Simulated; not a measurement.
# Ni2N2, a composed functional: a self-consistent calculation at fixed positions

Program: an electronic-structure code (development build), plane waves with its own PAW datasets. The cell is a known structure type with other elements put in, at an estimated volume. It was generated, and needn't be a real material.

## Input

Lengths are in Å, energies in eV and positions fractional. Keys for the starting density, mixing and convergence are left out.

```yaml
crystal:
  lattice:
    - [2.9521939, 0.0, 0.0]
    - [-1.47609695, 2.55667756, 0.0]
    - [0.0, 0.0, 4.72369973]
  atoms:
    - { symbol: Ni, position: [0.3333, 0.6667, 0.0] }
    - { symbol: Ni, position: [0.6666, 0.3333, 0.5] }
    - { symbol: "N", position: [0.3333, 0.6667, 0.38] }
    - { symbol: "N", position: [0.6666, 0.3333, 0.88] }
kpoints:
  mp_grid: { grid: [7, 7, 4], shift: [0.0, 0.0, 0.0] }
magnetization:
  spin_polarized: false
scf:
  occupations: { method: fermi_dirac }
  lower_state_search: "off"
hamiltonian:
  pseudopotentials: { kind: paw }
  xc: { exchange: { slater: 0.73, rpw86: 0.27 }, correlation: pbesol }
basis:
  ecutwfc: 420
```

## Result

- Free energy: -12310.0980 eV per cell, -3077.5245 eV per atom (its zero depends on the PAW datasets)
- Energy extrapolated to zero smearing: -12310.0561 eV per cell
- Valence electrons: 46
- k-points at the start of the run: 48
- Spin: not polarised

Electrons near each atom are the smooth valence density's integral over a sphere (radii in Å: Ni 1.38, N 1.02). The spheres may overlap, only waves up to 11 Å⁻¹ are summed, and the values aren't ionic charges.

| Atom | Electrons |
|---|---|
| Ni 1 | 19.18 |
| Ni 2 | 19.18 |
| N 3 | 5.16 |
| N 4 | 5.16 |

Long-wave Fourier components of the smooth valence density, as its integral over the cell times exp(-iG·r), in electrons:

| h k l | d, Å | Re | Im |
|---|---|---|---|
| 0 1 0 | 2.557 | -15.2 | 0.00 |
| 1 0 0 | 2.557 | -15.3 | 0.00 |
| 1 -1 0 | 2.557 | -15.3 | 0.00 |
| 0 0 2 | 2.362 | 23.9 | 5.24 |
| 0 1 1 | 2.248 | 2.91 | 16.7 |
| 0 1 -1 | 2.248 | -2.91 | 16.7 |
| 1 0 1 | 2.248 | -2.90 | -16.7 |
| 1 0 -1 | 2.248 | 2.91 | -16.7 |
| 1 -1 1 | 2.248 | 2.90 | 16.7 |
| 1 -1 -1 | 2.248 | -2.91 | 16.7 |
| 0 1 2 | 1.735 | -9.25 | -1.50 |
| 0 1 -2 | 1.735 | -9.25 | 1.50 |
| 1 0 2 | 1.735 | -9.26 | -1.51 |
| 1 0 -2 | 1.735 | -9.26 | 1.50 |

This state isn't known to be the ground state.
